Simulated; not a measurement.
# Ge2Rh2Nd, r2SCAN: a self-consistent calculation at fixed positions

Program: an electronic-structure code (development build), plane waves with its own PAW datasets. The cell is a known structure type with other elements put in, then strained and with its atoms displaced. It was generated, and needn't be a real material.

## Input

Lengths are in Å, energies in eV and positions fractional. Keys for the starting density, mixing and convergence are left out.

```yaml
crystal:
  lattice:
    - [-0.097971, 4.224079, -0.089946]
    - [4.120725, -0.097971, 0.092861]
    - [1.901215, 2.169758, -4.942512]
  atoms:
    - { symbol: Ge, position: [0.377198, 0.300091, 0.245712] }
    - { symbol: Ge, position: [0.635242, 0.582936, 0.791857] }
    - { symbol: Rh, position: [0.7119, 0.274091, 0.443809] }
    - { symbol: Rh, position: [0.277884, 0.704322, 0.53387] }
    - { symbol: Nd, position: [0.986747, 0.02283, 0.01106] }
kpoints:
  mp_grid: { grid: [5, 5, 4], shift: [0.5, 0.0, 0.5] }
magnetization:
  spin_polarized: false
scf:
  occupations: { method: fermi_dirac }
  lower_state_search: standard
hamiltonian:
  pseudopotentials: { kind: paw }
  xc: r2scan
basis:
  ecutwfc: 500
```

## Result

- Free energy: -28781.3764 eV per cell, -5756.2753 eV per atom (its zero depends on the PAW datasets)
- Energy extrapolated to zero smearing: -28781.1999 eV per cell
- Valence electrons: 76
- k-points at the start of the run: 50
- Spin: not polarised

Electrons near each atom are the smooth valence density's integral over a sphere (radii in Å: Ge 1.40, Rh 1.40, Nd 1.40). The spheres may overlap, only waves up to 11 Å⁻¹ are summed, and the values aren't ionic charges.

| Atom | Electrons |
|---|---|
| Ge 1 | 13.92 |
| Ge 2 | 13.42 |
| Rh 3 | 16.67 |
| Rh 4 | 16.53 |
| Nd 5 | 11.61 |

Long-wave Fourier components of the smooth valence density, as its integral over the cell times exp(-iG·r), in electrons:

| h k l | d, Å | Re | Im |
|---|---|---|---|
| 0 0 1 | 4.937 | -13.6 | -3.04 |
| 1 0 1 | 3.938 | 2.98 | 4.21 |
| 0 1 0 | 3.858 | -10.0 | -6.60 |
| 1 0 0 | 3.822 | -11.9 | 1.14 |
| 0 1 1 | 3.741 | -11.6 | -6.62 |
| 1 -1 0 | 3.015 | 4.53 | -5.52 |
| 1 1 1 | 2.880 | 4.21 | -0.41 |
| 1 0 2 | 2.648 | 0.05 | -4.86 |
| 1 -1 1 | 2.646 | 20.9 | 0.80 |
| 0 1 -1 | 2.626 | 25.2 | 5.19 |
| 1 0 -1 | 2.544 | 14.4 | 1.69 |
| 0 1 2 | 2.518 | 17.4 | 0.73 |
| 1 -1 -1 | 2.506 | 26.2 | -1.49 |
| 1 1 0 | 2.490 | 20.6 | 0.80 |

This state isn't known to be the ground state.
